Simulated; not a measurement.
# SbKCl6, a composed functional: a self-consistent calculation at fixed positions

Program: an electronic-structure code (development build), plane waves with its own PAW datasets. The cell is a crystal's, with a point defect. It was generated, and needn't be a real material.

## Input

Lengths are in Å, energies in eV and positions fractional. Keys for the starting density, mixing and convergence are left out.

```yaml
crystal:
  lattice:
    - [-0.129631, 6.9605, -0.004241]
    - [7.09529, -0.129631, 0.069057]
    - [3.433999, 3.418433, -5.192726]
  atoms:
    - { symbol: Sb, position: [0.001573, 0.007184, 0.994498] }
    - { symbol: K, position: [0.747899, 0.247912, 0.506697] }
    - { symbol: Cl, position: [0.250559, 0.248287, 0.501178] }
    - { symbol: Cl, position: [0.751827, 0.745038, 0.50332] }
    - { symbol: Cl, position: [0.249363, 0.24996, 0.001237] }
    - { symbol: Cl, position: [0.255806, 0.744297, 0.999675] }
    - { symbol: Cl, position: [0.756562, 0.745149, 0.00346] }
    - { symbol: Cl, position: [0.749333, 0.254776, 0.997344] }
kpoints:
  mp_grid: { grid: [3, 3, 4], shift: [0.0, 0.0, 0.0] }
magnetization:
  spin_polarized: false
scf:
  occupations: { method: tetrahedron }
  lower_state_search: "off"
hamiltonian:
  pseudopotentials: { kind: paw }
  xc:
    exchange: { pbe: { weight: 1.0, kappa: 0.544, mu: 0.2095 } }
    correlation: pbe
basis:
  ecutwfc: 420
```

## Result

- Free energy: -14454.7742 eV per cell, -1806.8468 eV per atom (its zero depends on the PAW datasets)
- Valence electrons: 66
- k-points at the start of the run: 19
- Spin: not polarised

Electrons near each atom are the smooth valence density's integral over a sphere (radii in Å: Sb 1.40, K 1.40, Cl 1.28). The spheres may overlap, only waves up to 11 Å⁻¹ are summed, and the values aren't ionic charges.

| Atom | Electrons |
|---|---|
| Sb 1 | 12.86 |
| K 2 | 7.77 |
| Cl 3 | 6.11 |
| Cl 4 | 6.09 |
| Cl 5 | 6.14 |
| Cl 6 | 6.10 |
| Cl 7 | 6.14 |
| Cl 8 | 6.12 |

Long-wave Fourier components of the smooth valence density, as its integral over the cell times exp(-iG·r), in electrons:

| h k l | d, Å | Re | Im |
|---|---|---|---|
| 0 1 0 | 5.920 | 11.9 | -7.74 |
| 0 1 1 | 5.816 | 12.3 | 7.08 |
| 1 0 1 | 5.793 | 12.1 | -6.94 |
| 1 0 0 | 5.789 | 12.4 | 7.06 |
| 0 0 1 | 5.224 | 15.8 | 0.81 |
| 1 -1 0 | 5.060 | 15.6 | -0.05 |
| 1 1 1 | 4.877 | 15.4 | 0.02 |
| 1 -1 1 | 3.660 | 6.81 | 0.50 |
| 1 -1 -1 | 3.609 | 6.84 | 0.46 |
| 1 1 0 | 3.588 | 6.85 | -0.60 |
| 0 2 1 | 3.545 | 6.84 | -0.68 |
| 1 1 2 | 3.543 | 6.86 | 0.26 |
| 2 0 1 | 3.478 | 6.89 | 0.44 |
| 0 1 -1 | 3.150 | 8.41 | 4.53 |

This state isn't known to be the ground state.
